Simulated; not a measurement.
# Ga4H4Sr2, PBE: a self-consistent calculation at fixed positions

Program: an electronic-structure code (development build), plane waves with its own PAW datasets. The cell is strained, with displaced atoms. It was generated, and needn't be a real material.

## Input

Lengths are in Å, energies in eV and positions fractional. Keys for the starting density, mixing and convergence are left out.

```yaml
crystal:
  lattice:
    - [2.19407, 3.850311, -4.719979]
    - [-2.28253, 3.90114, -0.000198]
    - [2.298311, 3.910006, 4.817041]
  atoms:
    - { symbol: Ga, position: [0.423566, 0.348592, 0.885103] }
    - { symbol: Ga, position: [0.932633, 0.336188, 0.399187] }
    - { symbol: Ga, position: [0.067392, 0.652053, 0.614104] }
    - { symbol: Ga, position: [0.573027, 0.6699, 0.093692] }
    - { symbol: H, position: [0.09875, 0.34045, 0.211194] }
    - { symbol: H, position: [0.61588, 0.341578, 0.722745] }
    - { symbol: H, position: [0.396103, 0.671127, 0.280652] }
    - { symbol: H, position: [0.886878, 0.656206, 0.7738] }
    - { symbol: Sr, position: [0.009227, 0.999806, 0.004953] }
    - { symbol: Sr, position: [0.492172, 0.002855, 0.493875] }
kpoints:
  mp_grid: { grid: [3, 5, 3], shift: [0.0, 0.0, 0.5] }
magnetization:
  spin_polarized: false
scf:
  occupations: { method: fermi_dirac }
  lower_state_search: "off"
hamiltonian:
  pseudopotentials: { kind: paw }
  xc: pbe
basis:
  ecutwfc: 420
```

## Result

- Free energy: -22287.9287 eV per cell, -2228.7929 eV per atom (its zero depends on the PAW datasets)
- Energy extrapolated to zero smearing: -22287.9189 eV per cell
- Valence electrons: 76
- k-points at the start of the run: 23
- Spin: not polarised

Electrons near each atom are the smooth valence density's integral over a sphere (radii in Å: Ga 1.40, H 0.66, Sr 1.40). The spheres may overlap, only waves up to 11 Å⁻¹ are summed, and the values aren't ionic charges.

| Atom | Electrons |
|---|---|
| Ga 1 | 12.17 |
| Ga 2 | 12.12 |
| Ga 3 | 12.22 |
| Ga 4 | 12.09 |
| H 5 | 0.67 |
| H 6 | 0.66 |
| H 7 | 0.66 |
| H 8 | 0.68 |
| Sr 9 | 7.98 |
| Sr 10 | 7.98 |

Long-wave Fourier components of the smooth valence density, as its integral over the cell times exp(-iG·r), in electrons:

| h k l | d, Å | Re | Im |
|---|---|---|---|
| 0 0 1 | 6.110 | 0.29 | 1.45 |
| 1 0 0 | 5.962 | 0.48 | -0.95 |
| 1 0 -1 | 4.767 | -26.7 | 0.17 |
| 0 1 1 | 4.084 | -0.03 | -0.47 |
| 1 1 0 | 4.084 | -1.32 | -0.97 |
| 0 1 0 | 3.930 | -12.0 | 0.15 |
| 1 0 1 | 3.897 | -7.93 | -0.34 |
| 1 1 1 | 3.890 | -11.0 | -0.28 |
| 0 0 2 | 3.055 | 15.4 | 0.26 |
| 1 1 -1 | 3.051 | 35.6 | -0.52 |
| 0 1 2 | 3.033 | 34.9 | 0.34 |
| 1 -1 -1 | 3.014 | 19.0 | 0.05 |
| 2 1 0 | 2.996 | 18.0 | -0.21 |
| 2 0 0 | 2.981 | 32.3 | 0.16 |

This state isn't known to be the ground state.
